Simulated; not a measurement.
# Gd2LuN2, r2SCAN: a self-consistent calculation at fixed positions

Program: an electronic-structure code (development build), plane waves with its own PAW datasets. The cell is a known structure type with other elements put in, at an estimated volume. It was generated, and needn't be a real material.

## Input

Lengths are in Å, energies in eV and positions fractional. Keys for the starting density, mixing and convergence are left out.

```yaml
crystal:
  lattice:
    - [0.0, 3.91784993, 0.0]
    - [3.91784993, 0.0, 0.0]
    - [1.95892546, 1.95892546, -6.22717998]
  atoms:
    - { symbol: Gd, position: [0.344, 0.344, 0.312] }
    - { symbol: Gd, position: [0.656, 0.656, 0.688] }
    - { symbol: Lu, position: [0.0, 0.0, 0.0] }
    - { symbol: "N", position: [0.25, 0.75, 0.5] }
    - { symbol: "N", position: [0.75, 0.25, 0.5] }
kpoints:
  mp_grid: { grid: [5, 5, 3], shift: [0.0, 0.0, 0.5] }
magnetization:
  spin_polarized: true
scf:
  occupations: { method: fermi_dirac, width: 0.0159 }
hamiltonian:
  pseudopotentials: { kind: paw }
  xc: r2scan
basis:
  ecutwfc: 500
```

## Result

- Free energy: -34208.1331 eV per cell, -6841.6266 eV per atom (its zero depends on the PAW datasets)
- Energy extrapolated to zero smearing: -34208.1321 eV per cell
- Valence electrons: 71
- k-points at the start of the run: 24
- Spin: collinear
- Total spin moment of the cell: about 14.3 μB

Electrons near each atom are the smooth valence density's integral over a sphere (radii in Å: Gd 1.40, Lu 1.40, N 1.02). The spheres may overlap, only waves up to 11 Å⁻¹ are summed, and the values aren't ionic charges. The spin moments are the program's own, from other spheres that don't overlap.

| Atom | Electrons | Spin moment, μB |
|---|---|---|
| Gd 1 | 16.04 | 6.84 |
| Gd 2 | 16.04 | 6.84 |
| Lu 3 | 22.76 | 0.11 |
| N 4 | 4.85 | -0.22 |
| N 5 | 4.85 | -0.22 |

Long-wave Fourier components of the smooth valence density, as its integral over the cell times exp(-iG·r), in electrons:

| h k l | d, Å | Re | Im |
|---|---|---|---|
| 0 0 1 | 6.227 | 1.22 | 0.00 |
| 0 1 0 | 3.737 | 5.26 | 0.00 |
| 0 1 1 | 3.737 | 5.26 | 0.00 |
| 1 0 0 | 3.737 | 5.26 | 0.00 |
| 1 0 1 | 3.737 | 5.26 | 0.00 |
| 0 0 2 | 3.114 | 9.77 | 0.00 |
| 0 1 2 | 2.849 | 36.2 | 0.00 |
| 0 1 -1 | 2.849 | 36.2 | 0.00 |
| 1 0 2 | 2.849 | 36.2 | 0.00 |
| 1 0 -1 | 2.849 | 36.2 | 0.00 |
| 1 1 1 | 2.770 | 29.0 | 0.00 |
| 1 -1 0 | 2.770 | 29.0 | 0.00 |
| 1 1 0 | 2.531 | 14.5 | 0.00 |
| 1 1 2 | 2.531 | 14.5 | 0.00 |

This state isn't known to be the ground state.
